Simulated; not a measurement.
# Ag8Y4In4, PBE: a self-consistent calculation at fixed positions

Program: an electronic-structure code (development build), plane waves with its own PAW datasets. The cell is disordered. It was generated, and needn't be a real material.

## Input

Lengths are in Å, energies in eV and positions fractional. Keys for the starting density, mixing and convergence are left out.

```yaml
crystal:
  lattice:
    - [8.344299, 0.978566, 0.12437]
    - [0.021408, 7.619102, 1.041952]
    - [-0.771699, 0.483311, 5.855244]
  atoms:
    - { symbol: Ag, position: [0.517624, 0.2277, 0.655266] }
    - { symbol: Ag, position: [0.468752, 0.281676, 0.114078] }
    - { symbol: Ag, position: [0.148905, 0.28209, 0.929639] }
    - { symbol: Ag, position: [0.886645, 0.607827, 0.332774] }
    - { symbol: Ag, position: [0.905868, 0.571917, 0.801469] }
    - { symbol: Ag, position: [0.177647, 0.98192, 0.28555] }
    - { symbol: Ag, position: [0.637473, 0.564412, 0.026439] }
    - { symbol: Ag, position: [0.857936, 0.259709, 0.091978] }
    - { symbol: "Y", position: [0.193867, 0.601945, 0.124751] }
    - { symbol: "Y", position: [0.533687, 0.87764, 0.275204] }
    - { symbol: "Y", position: [0.318393, 0.570177, 0.650869] }
    - { symbol: "Y", position: [0.293258, 0.957506, 0.786447] }
    - { symbol: In, position: [0.664196, 0.886161, 0.756223] }
    - { symbol: In, position: [0.08613, 0.279273, 0.470344] }
    - { symbol: In, position: [0.870017, 0.945016, 0.411032] }
    - { symbol: In, position: [0.950432, 0.92978, 0.959791] }
kpoints:
  mp_grid: { grid: [2, 3, 3], shift: [0.5, 0.5, 0.0] }
magnetization:
  spin_polarized: false
scf:
  occupations: { method: fermi_dirac }
  lower_state_search: "off"
hamiltonian:
  pseudopotentials: { kind: paw }
  xc: pbe
basis:
  ecutwfc: 420
```

## Result

- Free energy: -98508.4939 eV per cell, -6156.7809 eV per atom (its zero depends on the PAW datasets)
- Energy extrapolated to zero smearing: -98508.3261 eV per cell
- Valence electrons: 248
- k-points at the start of the run: 9
- Spin: not polarised

Electrons near each atom are the smooth valence density's integral over a sphere (radii in Å: Ag 1.40, Y 1.40, In 1.40). The spheres may overlap, only waves up to 11 Å⁻¹ are summed, and the values aren't ionic charges.

| Atom | Electrons |
|---|---|
| Ag 1 | 18.02 |
| Ag 2 | 18.04 |
| Ag 3 | 18.24 |
| Ag 4 | 18.15 |
| Ag 5 | 18.13 |
| Ag 6 | 18.24 |
| Ag 7 | 18.14 |
| Ag 8 | 18.12 |
| Y 9 | 9.01 |
| Y 10 | 8.88 |
| Y 11 | 8.91 |
| Y 12 | 8.99 |
| In 13 | 11.73 |
| In 14 | 11.57 |
| In 15 | 11.61 |
| In 16 | 11.66 |

Long-wave Fourier components of the smooth valence density, as the integral over the cell of the density times exp(-iG·r), in electrons:

| h k l | d, Å | Re | Im |
|---|---|---|---|
| 1 0 0 | 8.265 | 21.9 | 8.31 |
| 0 1 0 | 7.430 | -5.91 | -18.1 |
| 1 1 0 | 5.979 | -26.5 | -4.54 |
| 0 0 1 | 5.735 | 35.1 | -10.2 |
| 1 -1 0 | 5.161 | 18.4 | -26.3 |
| 0 1 1 | 5.148 | -18.9 | -22.3 |
| 1 0 -1 | 5.041 | -0.76 | 22.3 |
| 1 0 1 | 4.439 | -0.10 | -6.81 |
| 1 -1 -1 | 4.409 | 20.2 | 2.45 |
| 1 1 1 | 4.332 | -4.39 | -38.1 |
| 2 0 0 | 4.133 | 14.6 | 4.58 |
| 0 1 -1 | 4.106 | -21.0 | -7.64 |
| 1 1 -1 | 3.969 | 26.5 | 5.45 |
| 2 1 0 | 3.861 | -15.8 | -36.8 |

This state isn't known to be the ground state.
